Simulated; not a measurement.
# Ba2Cu3Ir4Cl2, PBE +U: a self-consistent calculation at fixed positions

Program: an electronic-structure code (development build), plane waves with its own PAW datasets. The cell is a known structure type with other elements put in, at an estimated volume. It was generated, and needn't be a real material.

## Input

Lengths are in Å, energies in eV and positions fractional. Keys for the starting density, mixing and convergence are left out.

```yaml
crystal:
  lattice:
    - [0.0, 5.810181, 0.0]
    - [5.810181, 0.0, 0.0]
    - [2.90509, 2.90509, -7.270888]
  atoms:
    - { symbol: Ba, position: [0.36, 0.36, 0.28] }
    - { symbol: Ba, position: [0.64, 0.64, 0.72] }
    - { symbol: Cu, position: [0.5, 0.0, 0.0] }
    - { symbol: Cu, position: [0.0, 0.5, 0.0] }
    - { symbol: Cu, position: [0.0, 0.0, 0.0] }
    - { symbol: Ir, position: [0.25, 0.25, 0.0] }
    - { symbol: Ir, position: [0.25, 0.75, 0.0] }
    - { symbol: Ir, position: [0.75, 0.75, 0.0] }
    - { symbol: Ir, position: [0.75, 0.25, 0.0] }
    - { symbol: Cl, position: [0.75, 0.25, 0.5] }
    - { symbol: Cl, position: [0.25, 0.75, 0.5] }
kpoints:
  mp_grid: { grid: [4, 4, 3], shift: [0.0, 0.0, 0.5] }
magnetization:
  spin_polarized: false
scf:
  occupations: { method: fermi_dirac, width: 0.015 }
  lower_state_search: "off"
hamiltonian:
  pseudopotentials: { kind: paw }
  xc: pbe
  hubbard:
    projectors: all-electron-ortho-atomic
    sites:
      - { species: Cu, l: d, u_eff: 4.45 }
      - { species: Ir, l: d, u_eff: 2.82 }
basis:
  ecutwfc: 420
```

## Result

- Free energy: -81648.9404 eV per cell, -7422.6309 eV per atom (its zero depends on the PAW datasets)
- Energy extrapolated to zero smearing: -81648.9341 eV per cell
- Valence electrons: 159
- k-points at the start of the run: 17
- Spin: not polarised

Electrons near each atom are the smooth valence density's integral over a sphere (radii in Å: Ba 1.40, Cu 1.40, Ir 1.40, Cl 1.28). The spheres may overlap, only waves up to 11 Å⁻¹ are summed, and the values aren't ionic charges.

| Atom | Electrons |
|---|---|
| Ba 1 | 7.50 |
| Ba 2 | 7.50 |
| Cu 3 | 21.19 |
| Cu 4 | 21.19 |
| Cu 5 | 21.20 |
| Ir 6 | 16.96 |
| Ir 7 | 16.96 |
| Ir 8 | 16.96 |
| Ir 9 | 16.96 |
| Cl 10 | 6.18 |
| Cl 11 | 6.18 |

Eigenvalues of the Hubbard occupation matrices (for one spin):

- Cu 3 3d: 0.92 0.94 0.97 0.97 0.99
- Cu 4 3d: 0.92 0.94 0.97 0.97 0.99
- Cu 5 3d: 0.85 0.98 0.99 0.99 0.99
- Ir 6 5d: 0.79 0.81 0.82 0.94 0.95
- Ir 7 5d: 0.78 0.81 0.82 0.94 0.95
- Ir 8 5d: 0.79 0.81 0.82 0.94 0.95
- Ir 9 5d: 0.78 0.81 0.82 0.94 0.95

Long-wave Fourier components of the smooth valence density, as its integral over the cell times exp(-iG·r), in electrons:

| h k l | d, Å | Re | Im |
|---|---|---|---|
| 0 0 1 | 7.271 | 100 | 0.00 |
| 0 1 1 | 5.396 | 8.61 | 0.00 |
| 1 0 1 | 5.396 | 8.61 | 0.00 |
| 0 1 0 | 5.396 | 8.61 | 0.00 |
| 1 0 0 | 5.396 | 8.61 | 0.00 |
| 1 1 1 | 4.108 | -15.4 | 0.00 |
| 1 -1 0 | 4.108 | -15.4 | 0.00 |
| 0 1 2 | 3.722 | 24.1 | 0.00 |
| 0 1 -1 | 3.722 | 24.1 | 0.00 |
| 1 0 2 | 3.722 | 24.1 | 0.00 |
| 1 0 -1 | 3.722 | 24.1 | 0.00 |
| 0 0 2 | 3.635 | 94.0 | 0.00 |
| 1 1 0 | 3.577 | -8.36 | 0.00 |
| 1 1 2 | 3.577 | -8.36 | 0.00 |

This state isn't known to be the ground state.
